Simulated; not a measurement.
# TbP, a composed functional: a self-consistent calculation at fixed positions

Program: an electronic-structure code (development build), plane waves with its own PAW datasets. The cell is a known structure type with other elements put in, at an estimated volume. It was generated, and needn't be a real material.

## Input

Lengths are in Å, energies in eV and positions fractional. Keys for the starting density, mixing and convergence are left out.

```yaml
crystal:
  lattice:
    - [0.0, 2.902638, 2.902638]
    - [2.902638, 0.0, 2.902638]
    - [2.902638, 2.902638, 0.0]
  atoms:
    - { symbol: Tb, position: [0.5, 0.5, 0.5] }
    - { symbol: P, position: [0.0, 0.0, 0.0] }
kpoints:
  mp_grid: { grid: [3, 3, 3], shift: [0, 0, 0] }
magnetization:
  spin_polarized: false
scf:
  occupations: { method: fermi_dirac, width: 0.0218 }
hamiltonian:
  pseudopotentials: { kind: paw }
  xc: { preset: r2scan0, exx: 0.144 }
basis:
  ecutwfc: 500
```

## Result

The hybrid ran on the mesh above. Its free energy and density were then corrected to a 5×5×5 mesh, by adding the change that an r2SCAN run showed between the two meshes.

- Free energy: -10711.4917 eV per cell, -5355.7458 eV per atom (its zero depends on the PAW datasets)
- Valence electrons: 24
- Spin: not polarised

Electrons near each atom are the smooth valence density's integral over a sphere (radii in Å: Tb 1.40, P 1.39). The spheres may overlap, only waves up to 11 Å⁻¹ are summed, and the values aren't ionic charges.

| Atom | Electrons |
|---|---|
| Tb 1 | 16.60 |
| P 2 | 4.61 |

Long-wave Fourier components of the smooth valence density, as its integral over the cell times exp(-iG·r), in electrons:

| h k l | d, Å | Re | Im |
|---|---|---|---|
| 0 0 1 | 3.352 | -10.1 | 0.00 |
| 0 1 0 | 3.352 | -10.1 | 0.00 |
| 1 0 0 | 3.352 | -10.1 | 0.00 |
| 1 1 1 | 3.352 | -10.1 | 0.00 |
| 0 1 1 | 2.903 | 12.9 | 0.00 |
| 1 0 1 | 2.903 | 12.9 | 0.00 |
| 1 1 0 | 2.903 | 12.9 | 0.00 |
| 0 1 -1 | 2.053 | 8.22 | 0.00 |
| 1 0 -1 | 2.053 | 8.22 | 0.00 |
| 1 1 2 | 2.053 | 8.21 | 0.00 |
| 1 2 1 | 2.053 | 8.21 | 0.00 |
| 1 -1 0 | 2.053 | 8.22 | 0.00 |
| 2 1 1 | 2.053 | 8.21 | 0.00 |
| 0 1 2 | 1.750 | -6.33 | 0.00 |

This state isn't known to be the ground state.
